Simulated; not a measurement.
# Ba2BiYO6, r2SCAN: a self-consistent calculation at fixed positions

Program: an electronic-structure code (development build), plane waves with its own PAW datasets. The cell is strained, with displaced atoms. It was generated, and needn't be a real material.

## Input

Lengths are in Å, energies in eV and positions fractional. Keys for the starting density, mixing and convergence are left out.

```yaml
crystal:
  lattice:
    - [0.176898, 4.537729, 4.510694]
    - [4.428466, 0.099185, 4.588407]
    - [4.238809, 4.425784, 0.288843]
  atoms:
    - { symbol: Ba, position: [0.269242, 0.25351, 0.258181] }
    - { symbol: Ba, position: [0.826756, 0.68688, 0.762744] }
    - { symbol: Bi, position: [0.976712, 0.985531, 0.996276] }
    - { symbol: "Y", position: [0.490109, 0.491724, 0.491842] }
    - { symbol: O, position: [0.76806, 0.222599, 0.30861] }
    - { symbol: O, position: [0.239585, 0.745846, 0.286531] }
    - { symbol: O, position: [0.17731, 0.764302, 0.787959] }
    - { symbol: O, position: [0.733525, 0.222684, 0.801949] }
    - { symbol: O, position: [0.292833, 0.242847, 0.726319] }
    - { symbol: O, position: [0.767871, 0.72562, 0.231365] }
kpoints:
  mp_grid: { grid: [4, 4, 4], shift: [0.5, 0.0, 0.0] }
magnetization:
  spin_polarized: false
scf:
  occupations: { method: cold, width: 0.1308 }
  lower_state_search: "off"
hamiltonian:
  pseudopotentials: { kind: paw }
  xc: r2scan
basis:
  ecutwfc: 500
```

## Result

- Free energy: -31618.0527 eV per cell, -3161.8053 eV per atom (its zero depends on the PAW datasets)
- Energy extrapolated to zero smearing: -31618.0527 eV per cell
- Valence electrons: 82
- k-points at the start of the run: 32
- Spin: not polarised

Electrons near each atom are the smooth valence density's integral over a sphere (radii in Å: Ba 1.40, Bi 1.40, Y 1.40, O 0.95). The spheres may overlap, only waves up to 11 Å⁻¹ are summed, and the values aren't ionic charges.

| Atom | Electrons |
|---|---|
| Ba 1 | 7.32 |
| Ba 2 | 7.37 |
| Bi 3 | 13.35 |
| Y 4 | 9.64 |
| O 5 | 5.67 |
| O 6 | 5.67 |
| O 7 | 5.84 |
| O 8 | 5.73 |
| O 9 | 5.68 |
| O 10 | 5.71 |

Long-wave Fourier components of the smooth valence density, as the integral over the cell of the density times exp(-iG·r), in electrons:

| h k l | d, Å | Re | Im |
|---|---|---|---|
| 1 1 1 | 5.247 | -1.04 | 1.63 |
| 0 1 0 | 5.099 | 2.30 | 0.20 |
| 1 0 0 | 4.965 | 7.39 | 1.14 |
| 0 0 1 | 4.803 | 3.05 | -0.16 |
| 1 0 1 | 4.428 | 17.5 | 6.81 |
| 1 1 0 | 4.389 | 16.5 | 9.79 |
| 0 1 1 | 4.234 | 17.3 | 3.89 |
| 2 1 1 | 3.195 | 9.30 | 3.20 |
| 1 2 1 | 3.185 | 11.3 | 3.25 |
| 1 -1 0 | 3.069 | 10.4 | -6.20 |
| 1 1 2 | 3.051 | 12.0 | 10.0 |
| 0 1 -1 | 3.045 | 10.7 | 2.20 |
| 1 0 -1 | 2.926 | 11.1 | 1.54 |
| 2 2 1 | 2.741 | -0.70 | 1.56 |

This state isn't known to be the ground state.
